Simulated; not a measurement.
# Pd2Te2, revPBE: a self-consistent calculation at fixed positions

Program: an electronic-structure code (development build), plane waves with its own PAW datasets. The cell is a known structure type with other elements put in, at an estimated volume. It was generated, and needn't be a real material.

## Input

Lengths are in Å, energies in eV and positions fractional. Keys for the starting density, mixing and convergence are left out.

```yaml
crystal:
  lattice:
    - [4.2369205, 0.0, 0.0]
    - [-2.11846025, 3.66928417, 0.0]
    - [0.0, 0.0, 6.85982583]
  atoms:
    - { symbol: Pd, position: [0.0, 0.0, 0.0] }
    - { symbol: Pd, position: [0.0, 0.0, 0.5] }
    - { symbol: Te, position: [0.3333, 0.6667, 0.25] }
    - { symbol: Te, position: [0.6666, 0.3333, 0.75] }
kpoints:
  mp_grid: { grid: [5, 5, 3], shift: [0.0, 0.0, 0.5] }
magnetization:
  spin_polarized: false
scf:
  occupations: { method: gaussian, width: 0.0345 }
  lower_state_search: "off"
hamiltonian:
  pseudopotentials: { kind: paw }
  xc: revpbe
basis:
  ecutwfc: 420
```

## Result

- Free energy: -27929.6734 eV per cell, -6982.4183 eV per atom (its zero depends on the PAW datasets)
- Energy extrapolated to zero smearing: -27929.6721 eV per cell
- Valence electrons: 68
- k-points at the start of the run: 18
- Spin: not polarised

Electrons near each atom are the smooth valence density's integral over a sphere (radii in Å: Pd 1.40, Te 1.40). The spheres may overlap, only waves up to 11 Å⁻¹ are summed, and the values aren't ionic charges.

| Atom | Electrons |
|---|---|
| Pd 1 | 17.01 |
| Pd 2 | 17.01 |
| Te 3 | 13.92 |
| Te 4 | 13.92 |

Long-wave Fourier components of the smooth valence density, as its integral over the cell times exp(-iG·r), in electrons:

| h k l | d, Å | Re | Im |
|---|---|---|---|
| 0 1 0 | 3.669 | 15.7 | 0.00 |
| 1 0 0 | 3.669 | 15.7 | 0.00 |
| 1 -1 0 | 3.669 | 15.7 | 0.00 |
| 0 0 2 | 3.430 | 4.87 | 0.00 |
| 0 1 1 | 3.236 | 17.2 | 0.00 |
| 0 1 -1 | 3.236 | -17.2 | 0.00 |
| 1 0 1 | 3.236 | -17.2 | -0.01 |
| 1 0 -1 | 3.236 | 17.2 | 0.01 |
| 1 -1 1 | 3.236 | 17.2 | 0.01 |
| 1 -1 -1 | 3.236 | -17.2 | -0.01 |
| 0 1 2 | 2.506 | 27.5 | 0.00 |
| 0 1 -2 | 2.506 | 27.5 | 0.00 |
| 1 0 2 | 2.506 | 27.5 | 0.00 |
| 1 0 -2 | 2.506 | 27.5 | 0.00 |

This state isn't known to be the ground state.
